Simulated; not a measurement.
# ZrGaNi2, a composed functional: a self-consistent calculation at fixed positions

Program: an electronic-structure code (development build), plane waves with its own PAW datasets. The cell matches entry 1522464 of the Crystallography Open Database, at 1.044 times its volume per atom.

## Input

Lengths are in Å, energies in eV and positions fractional. Keys for the starting density, mixing and convergence are left out.

```yaml
crystal:
  lattice:
    - [0.0, 3.095382, 3.095382]
    - [3.095382, 0.0, 3.095382]
    - [3.095382, 3.095382, 0.0]
  atoms:
    - { symbol: Zr, position: [0.5, 0.5, 0.5], spin: 0.0 }
    - { symbol: Ga, position: [0.0, 0.0, 0.0], spin: 0.0 }
    - { symbol: Ni, position: [0.25, 0.25, 0.25], spin: 2.0 }
    - { symbol: Ni, position: [0.75, 0.75, 0.75], spin: 2.0 }
kpoints:
  mp_grid: { grid: [5, 5, 5], shift: [0, 0, 0] }
magnetization:
  spin_polarized: true
scf:
  occupations: { method: methfessel_paxton, width: 0.1347 }
hamiltonian:
  pseudopotentials: { kind: paw }
  xc:
    exchange: pbe
    correlation: pbe
    exx: { coeff: 0.302, omega: 0.264 }
basis:
  ecutwfc: 420
```

## Result

- Free energy: -19647.2583 eV per cell, -4911.8146 eV per atom (its zero depends on the PAW datasets)
- Energy extrapolated to zero smearing: -19647.2578 eV per cell
- Valence electrons: 61
- k-points at the start of the run: 10
- Spin: collinear
- Total spin moment of the cell: about 1.4 μB

Electrons near each atom are the smooth valence density's integral over a sphere (radii in Å: Zr 1.40, Ga 1.40, Ni 1.38). The spheres may overlap, only waves up to 11 Å⁻¹ are summed, and the values aren't ionic charges. The spin moments are the program's own, from other spheres that don't overlap.

| Atom | Electrons | Spin moment, μB |
|---|---|---|
| Zr 1 | 9.99 | -0.07 |
| Ga 2 | 12.10 | 0.03 |
| Ni 3 | 17.73 | 0.79 |
| Ni 4 | 17.73 | 0.79 |

Long-wave Fourier components of the smooth valence density, as its integral over the cell times exp(-iG·r), in electrons:

| h k l | d, Å | Re | Im |
|---|---|---|---|
| 0 0 1 | 3.574 | 2.89 | 0.00 |
| 0 1 0 | 3.574 | 2.89 | 0.00 |
| 1 0 0 | 3.574 | 2.89 | 0.00 |
| 1 1 1 | 3.574 | 2.89 | 0.00 |
| 0 1 1 | 3.095 | -12.4 | 0.00 |
| 1 0 1 | 3.095 | -12.4 | 0.00 |
| 1 1 0 | 3.095 | -12.4 | 0.00 |
| 0 1 -1 | 2.189 | 33.7 | 0.00 |
| 1 0 -1 | 2.189 | 33.6 | 0.00 |
| 1 1 2 | 2.189 | 33.6 | 0.00 |
| 1 2 1 | 2.189 | 33.6 | 0.00 |
| 1 -1 0 | 2.189 | 33.6 | 0.00 |
| 2 1 1 | 2.189 | 33.7 | 0.00 |
| 1 1 -1 | 1.867 | 3.85 | 0.00 |

This state isn't known to be the ground state.
